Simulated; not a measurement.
# LaP, PBE: a self-consistent calculation at fixed positions

Program: an electronic-structure code (development build), plane waves with its own PAW datasets. The cell matches entry 1538844 of the Crystallography Open Database, at 0.980 times its volume per atom.

## Input

Lengths are in Å, energies in eV and positions fractional. Keys for the starting density, mixing and convergence are left out.

```yaml
crystal:
  lattice:
    - [0.0, 2.991962, 2.991962]
    - [2.991962, 0.0, 2.991962]
    - [2.991962, 2.991962, 0.0]
  atoms:
    - { symbol: La, position: [0.0, 0.0, 0.0] }
    - { symbol: P, position: [0.5, 0.5, 0.5] }
kpoints:
  mp_grid: { grid: [5, 5, 5], shift: [0.0, 0.0, 0.0] }
magnetization:
  spin_polarized: false
scf:
  occupations: { method: fermi_dirac, width: 0.0227 }
  lower_state_search: "off"
hamiltonian:
  pseudopotentials: { kind: paw }
  xc: pbe
basis:
  ecutwfc: 420
```

## Result

- Free energy: -7008.9210 eV per cell, -3504.4605 eV per atom (its zero depends on the PAW datasets)
- Energy extrapolated to zero smearing: -7008.9201 eV per cell
- Valence electrons: 16
- k-points at the start of the run: 10
- Spin: not polarised

Electrons near each atom are the smooth valence density's integral over a sphere (radii in Å: La 1.40, P 1.39). The spheres may overlap, only waves up to 11 Å⁻¹ are summed, and the values aren't ionic charges.

| Atom | Electrons |
|---|---|
| La 1 | 8.20 |
| P 2 | 4.56 |

Long-wave Fourier components of the smooth valence density, as its integral over the cell times exp(-iG·r), in electrons:

| h k l | d, Å | Re | Im |
|---|---|---|---|
| 0 0 1 | 3.455 | 2.53 | 0.00 |
| 0 1 0 | 3.455 | 2.53 | 0.00 |
| 1 0 0 | 3.455 | 2.53 | 0.00 |
| 1 1 1 | 3.455 | 2.53 | 0.00 |
| 0 1 1 | 2.992 | 5.83 | 0.00 |
| 1 0 1 | 2.992 | 5.83 | 0.00 |
| 1 1 0 | 2.992 | 5.83 | 0.00 |
| 0 1 -1 | 2.116 | 2.19 | 0.00 |
| 1 0 -1 | 2.116 | 2.19 | 0.00 |
| 1 1 2 | 2.116 | 2.19 | 0.00 |
| 1 2 1 | 2.116 | 2.19 | 0.00 |
| 1 -1 0 | 2.116 | 2.19 | 0.00 |
| 2 1 1 | 2.116 | 2.19 | 0.00 |
| 1 1 -1 | 1.804 | 0.90 | 0.00 |

This state isn't known to be the ground state.
